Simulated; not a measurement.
# Dy2S4Cs2, PBE +U: a self-consistent calculation at fixed positions

Program: an electronic-structure code (development build), plane waves with its own PAW datasets. The cell is a known structure type with other elements put in, at an estimated volume. It was generated, and needn't be a real material. It carries a charge of -2 e.

## Input

Lengths are in Å, energies in eV and positions fractional. Keys for the starting density, mixing and convergence are left out.

```yaml
crystal:
  lattice:
    - [2.05783466, 3.56427098, 0.0]
    - [-4.11566932, 7.12854195, 0.0]
    - [0.0, -2.37618065, 7.73292676]
  atoms:
    - { symbol: Dy, position: [0.5, 0.25, 0.5], spin: 5.0 }
    - { symbol: Dy, position: [0.5, 0.75, 0.5], spin: -5.0 }
    - { symbol: S, position: [0.2312, 0.1156, 0.6936], spin: 0.0 }
    - { symbol: S, position: [0.2312, 0.6156, 0.6936], spin: 0.0 }
    - { symbol: S, position: [0.7688, 0.3844, 0.3064], spin: 0.0 }
    - { symbol: S, position: [0.7688, 0.8844, 0.3064], spin: 0.0 }
    - { symbol: Cs, position: [0.0, 0.0, 0.0], spin: 0.0 }
    - { symbol: Cs, position: [0.0, 0.5, 0.0], spin: 0.0 }
kpoints:
  mp_grid: { grid: [5, 3, 3], shift: [0.0, 0.5, 0.5] }
magnetization:
  spin_polarized: true
scf:
  occupations: { method: fermi_dirac }
hamiltonian:
  pseudopotentials: { kind: paw }
  xc: pbe
  hubbard:
    projectors: all-electron-ortho-atomic
    sites: [{ species: Dy, l: f, u: 3.01, j: 0.56 }]
total_charge: -2
basis:
  ecutwfc: 420
```

## Result

- Free energy: -36157.1306 eV per cell, -4519.6413 eV per atom (its zero depends on the PAW datasets)
- Energy extrapolated to zero smearing: -36157.0639 eV per cell
- Valence electrons: 84
- k-points at the start of the run: 23
- Spin: collinear
- Total spin moment of the cell: about 0.0 μB

Electrons near each atom are the smooth valence density's integral over a sphere (radii in Å: Dy 1.40, S 1.32, Cs 1.40). The spheres may overlap, only waves up to 11 Å⁻¹ are summed, and the values aren't ionic charges. The spin moments are the program's own, from other spheres that don't overlap.

| Atom | Electrons | Spin moment, μB |
|---|---|---|
| Dy 1 | 18.01 | 4.21 |
| Dy 2 | 18.01 | -4.21 |
| S 3 | 5.46 | 0.00 |
| S 4 | 5.46 | 0.00 |
| S 5 | 5.46 | 0.00 |
| S 6 | 5.46 | 0.00 |
| Cs 7 | 6.79 | 0.00 |
| Cs 8 | 6.79 | 0.00 |

Long-wave Fourier components of the smooth valence density, as the integral over the cell of the density times exp(-iG·r), in electrons:

| h k l | d, Å | Re | Im |
|---|---|---|---|
| 0 0 1 | 7.733 | -29.4 | 0.00 |
| 0 0 2 | 3.866 | 26.7 | 0.00 |
| 0 2 0 | 3.523 | -18.6 | 0.00 |
| 1 0 0 | 3.523 | -18.6 | 0.00 |
| 1 2 -1 | 3.523 | -18.6 | 0.00 |
| 0 2 -1 | 3.407 | 22.3 | 0.00 |
| 1 0 -1 | 3.407 | 22.3 | 0.00 |
| 1 2 0 | 3.407 | 22.3 | 0.00 |
| 0 2 1 | 3.037 | 41.8 | 0.00 |
| 1 0 1 | 3.037 | 41.8 | 0.00 |
| 1 2 -2 | 3.037 | 41.8 | 0.00 |
| 0 2 -2 | 2.826 | -13.9 | 0.00 |
| 1 0 -2 | 2.826 | -13.9 | 0.00 |
| 1 2 1 | 2.826 | -13.9 | 0.00 |

This state isn't known to be the ground state. An open f shell has many self-consistent states, and a run often ends in a higher one.
